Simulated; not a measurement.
# Cu4CdYb, r2SCAN: a self-consistent calculation at fixed positions

Program: an electronic-structure code (development build), plane waves with its own PAW datasets. The cell is a known structure type with other elements put in, at an estimated volume. It was generated, and needn't be a real material.

## Input

Lengths are in Å, energies in eV and positions fractional. Keys for the starting density, mixing and convergence are left out.

```yaml
crystal:
  lattice:
    - [0.0, 3.541324, 3.541324]
    - [3.541324, 0.0, 3.541324]
    - [3.541324, 3.541324, 0.0]
  atoms:
    - { symbol: Cu, position: [0.6254, 0.6254, 0.6254] }
    - { symbol: Cu, position: [0.1238, 0.6254, 0.6254] }
    - { symbol: Cu, position: [0.6254, 0.6254, 0.1238] }
    - { symbol: Cu, position: [0.6254, 0.1238, 0.6254] }
    - { symbol: Cd, position: [0.0, 0.0, 0.0] }
    - { symbol: Yb, position: [0.25, 0.25, 0.25] }
kpoints:
  mp_grid: { grid: [5, 5, 5], shift: [0.0, 0.0, 0.0] }
magnetization:
  spin_polarized: false
scf:
  occupations: { method: gaussian, width: 0.0887 }
  lower_state_search: standard
hamiltonian:
  pseudopotentials: { kind: paw }
  xc: r2scan
basis:
  ecutwfc: 500
```

## Result

- Free energy: -48600.0769 eV per cell, -8100.0128 eV per atom (its zero depends on the PAW datasets)
- Energy extrapolated to zero smearing: -48600.0608 eV per cell
- Valence electrons: 120
- k-points at the start of the run: 10
- Spin: not polarised

Electrons near each atom are the smooth valence density's integral over a sphere (radii in Å: Cu 1.40, Cd 1.40, Yb 1.40). The spheres may overlap, only waves up to 11 Å⁻¹ are summed, and the values aren't ionic charges.

| Atom | Electrons |
|---|---|
| Cu 1 | 18.77 |
| Cu 2 | 18.77 |
| Cu 3 | 18.77 |
| Cu 4 | 18.77 |
| Cd 5 | 18.72 |
| Yb 6 | 22.00 |

Long-wave Fourier components of the smooth valence density, as its integral over the cell times exp(-iG·r), in electrons:

| h k l | d, Å | Re | Im |
|---|---|---|---|
| 0 0 1 | 4.089 | -7.02 | 4.16 |
| 0 1 0 | 4.089 | -7.02 | 4.16 |
| 1 0 0 | 4.089 | -7.02 | 4.16 |
| 1 1 1 | 4.089 | -7.02 | -4.16 |
| 0 1 1 | 3.541 | -3.37 | 0.00 |
| 1 0 1 | 3.541 | -3.37 | 0.00 |
| 1 1 0 | 3.541 | -3.37 | 0.00 |
| 0 1 -1 | 2.504 | 26.2 | 0.00 |
| 1 0 -1 | 2.504 | 26.2 | 0.00 |
| 1 1 2 | 2.504 | 26.2 | 0.00 |
| 1 2 1 | 2.504 | 26.2 | 0.00 |
| 1 -1 0 | 2.504 | 26.2 | 0.00 |
| 2 1 1 | 2.504 | 26.2 | 0.00 |
| 0 1 2 | 2.135 | 26.9 | 29.6 |

This state isn't known to be the ground state.
